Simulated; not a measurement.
# Ti2Cl2N2, revPBE0: a self-consistent calculation at fixed positions

Program: an electronic-structure code (development build), plane waves with its own PAW datasets. The cell is a known structure type with other elements put in, then strained and with its atoms displaced. It was generated, and needn't be a real material.

## Input

Lengths are in Å, energies in eV and positions fractional. Keys for the starting density, mixing and convergence are left out.

```yaml
crystal:
  lattice:
    - [3.744361, 0.025958, 0.056256]
    - [0.02315, 3.324126, 0.006814]
    - [0.119191, 0.016189, 7.937387]
  atoms:
    - { symbol: Ti, position: [0.99053, 0.513177, 0.117529], spin: 1.0 }
    - { symbol: Ti, position: [0.49522, 0.993778, 0.881347], spin: 1.0 }
    - { symbol: Cl, position: [0.016247, 0.990375, 0.313588], spin: 0.0 }
    - { symbol: Cl, position: [0.502313, 0.507889, 0.685277], spin: 0.0 }
    - { symbol: "N", position: [0.007626, 0.005199, 0.929986], spin: 0.0 }
    - { symbol: "N", position: [0.499589, 0.500321, 0.061405], spin: 0.0 }
kpoints:
  mp_grid: { grid: [3, 3, 1], shift: [0, 0, 0] }
magnetization:
  spin_polarized: true
scf:
  occupations: { method: fermi_dirac }
hamiltonian:
  pseudopotentials: { kind: paw }
  xc: revpbe0
basis:
  ecutwfc: 420
```

## Result

The hybrid ran on the mesh above. Its free energy and density were then corrected to a 5×5×3 mesh, by adding the change that a revPBE run showed between the two meshes.

- Free energy: -7945.9923 eV per cell, -1324.3320 eV per atom (its zero depends on the PAW datasets)
- Valence electrons: 48
- k-points at the start of the run: 5
- Spin: collinear, with every site's spin moment under 0.01 μB

Electrons near each atom are the smooth valence density's integral over a sphere (radii in Å: Ti 1.40, Cl 1.28, N 1.02). The spheres may overlap, only waves up to 11 Å⁻¹ are summed, and the values aren't ionic charges.

| Atom | Electrons |
|---|---|
| Ti 1 | 11.58 |
| Ti 2 | 11.68 |
| Cl 3 | 6.39 |
| Cl 4 | 6.39 |
| N 5 | 5.03 |
| N 6 | 5.03 |

Long-wave Fourier components of the smooth valence density, as its integral over the cell times exp(-iG·r), in electrons:

| h k l | d, Å | Re | Im |
|---|---|---|---|
| 0 0 1 | 7.935 | 19.9 | 0.29 |
| 0 0 2 | 3.967 | 0.59 | 0.26 |
| 1 0 0 | 3.743 | -0.05 | -0.38 |
| 1 0 1 | 3.425 | 0.08 | -14.9 |
| 1 0 -1 | 3.347 | -0.14 | 14.8 |
| 0 1 0 | 3.324 | 0.02 | 1.30 |
| 0 1 1 | 3.070 | 0.24 | 6.30 |
| 0 1 -1 | 3.062 | -0.37 | -5.49 |
| 1 0 2 | 2.764 | 0.78 | -4.00 |
| 1 0 -2 | 2.683 | -1.13 | 4.26 |
| 0 0 3 | 2.645 | -0.52 | 0.14 |
| 0 1 2 | 2.553 | -0.02 | 20.5 |
| 0 1 -2 | 2.543 | -0.68 | -20.8 |
| 1 1 0 | 2.502 | -1.14 | -0.79 |

This state isn't known to be the ground state. A hybrid can settle in a wrong state on a partly filled d or f shell, so these values are doubtful.
